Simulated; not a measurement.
# SeI2MgO12, PBE: a self-consistent calculation at fixed positions

Program: an electronic-structure code (development build), plane waves with its own PAW datasets. The cell is a known structure type with other elements put in, then strained and with its atoms displaced. It was generated, and needn't be a real material.

## Input

Lengths are in Å, energies in eV and positions fractional. Keys for the starting density, mixing and convergence are left out.

```yaml
crystal:
  lattice:
    - [2.9784, 5.169905, -0.001463]
    - [-2.994211, 5.179033, -0.00274]
    - [0.002336, -0.004436, 10.917112]
  atoms:
    - { symbol: Se, position: [0.988634, 0.993011, 0.001392] }
    - { symbol: I, position: [0.338819, 0.335729, 0.006078] }
    - { symbol: I, position: [0.685103, 0.650663, 0.999813] }
    - { symbol: Mg, position: [0.988374, 0.993511, 0.498292] }
    - { symbol: O, position: [0.321201, 0.691843, 0.101693] }
    - { symbol: O, position: [0.981576, 0.308073, 0.102] }
    - { symbol: O, position: [0.690412, 0.98778, 0.10807] }
    - { symbol: O, position: [0.009549, 0.684033, 0.892183] }
    - { symbol: O, position: [0.690864, 0.297626, 0.889551] }
    - { symbol: O, position: [0.320286, 0.006346, 0.88931] }
    - { symbol: O, position: [0.319345, 0.691773, 0.374735] }
    - { symbol: O, position: [0.989324, 0.312486, 0.382445] }
    - { symbol: O, position: [0.682806, 0.011213, 0.376952] }
    - { symbol: O, position: [0.007754, 0.694773, 0.62523] }
    - { symbol: O, position: [0.696167, 0.3013, 0.618648] }
    - { symbol: O, position: [0.296641, 0.01244, 0.626023] }
kpoints:
  mp_grid: { grid: [4, 4, 2], shift: [0.5, 0.0, 0.5] }
magnetization:
  spin_polarized: false
scf:
  occupations: { method: fermi_dirac }
  lower_state_search: "off"
hamiltonian:
  pseudopotentials: { kind: paw }
  xc: pbe
basis:
  ecutwfc: 420
```

## Result

- Free energy: -29180.9497 eV per cell, -1823.8094 eV per atom (its zero depends on the PAW datasets)
- Energy extrapolated to zero smearing: -29180.3532 eV per cell
- Valence electrons: 132
- k-points at the start of the run: 16
- Spin: not polarised

Electrons near each atom are the smooth valence density's integral over a sphere (radii in Å: Se 1.40, I 1.40, Mg 1.40, O 0.95). The spheres may overlap, only waves up to 11 Å⁻¹ are summed, and the values aren't ionic charges.

| Atom | Electrons |
|---|---|
| Se 1 | 14.75 |
| I 2 | 14.69 |
| I 3 | 14.72 |
| Mg 4 | 8.91 |
| O 5 | 5.43 |
| O 6 | 5.44 |
| O 7 | 5.42 |
| O 8 | 5.41 |
| O 9 | 5.39 |
| O 10 | 5.34 |
| O 11 | 5.12 |
| O 12 | 5.12 |
| O 13 | 5.14 |
| O 14 | 5.14 |
| O 15 | 5.13 |
| O 16 | 5.11 |

Long-wave Fourier components of the smooth valence density, as its integral over the cell times exp(-iG·r), in electrons:

| h k l | d, Å | Re | Im |
|---|---|---|---|
| 0 0 1 | 10.917 | 39.9 | -0.21 |
| 0 0 2 | 5.459 | 57.9 | -0.77 |
| 0 1 0 | 5.180 | 13.3 | -0.53 |
| 1 1 0 | 5.174 | 14.9 | 2.56 |
| 1 0 0 | 5.166 | 14.3 | 3.15 |
| 0 1 -1 | 4.681 | -9.48 | 0.12 |
| 0 1 1 | 4.678 | -8.92 | 0.94 |
| 1 1 -1 | 4.677 | -7.68 | 1.44 |
| 1 1 1 | 4.674 | -8.71 | 0.51 |
| 1 0 -1 | 4.670 | -8.44 | 0.16 |
| 1 0 1 | 4.670 | -6.58 | 2.42 |
| 0 1 -2 | 3.759 | 7.04 | -0.42 |
| 1 1 -2 | 3.757 | 9.06 | 2.27 |
| 0 1 2 | 3.756 | 6.81 | -0.23 |

This state isn't known to be the ground state.
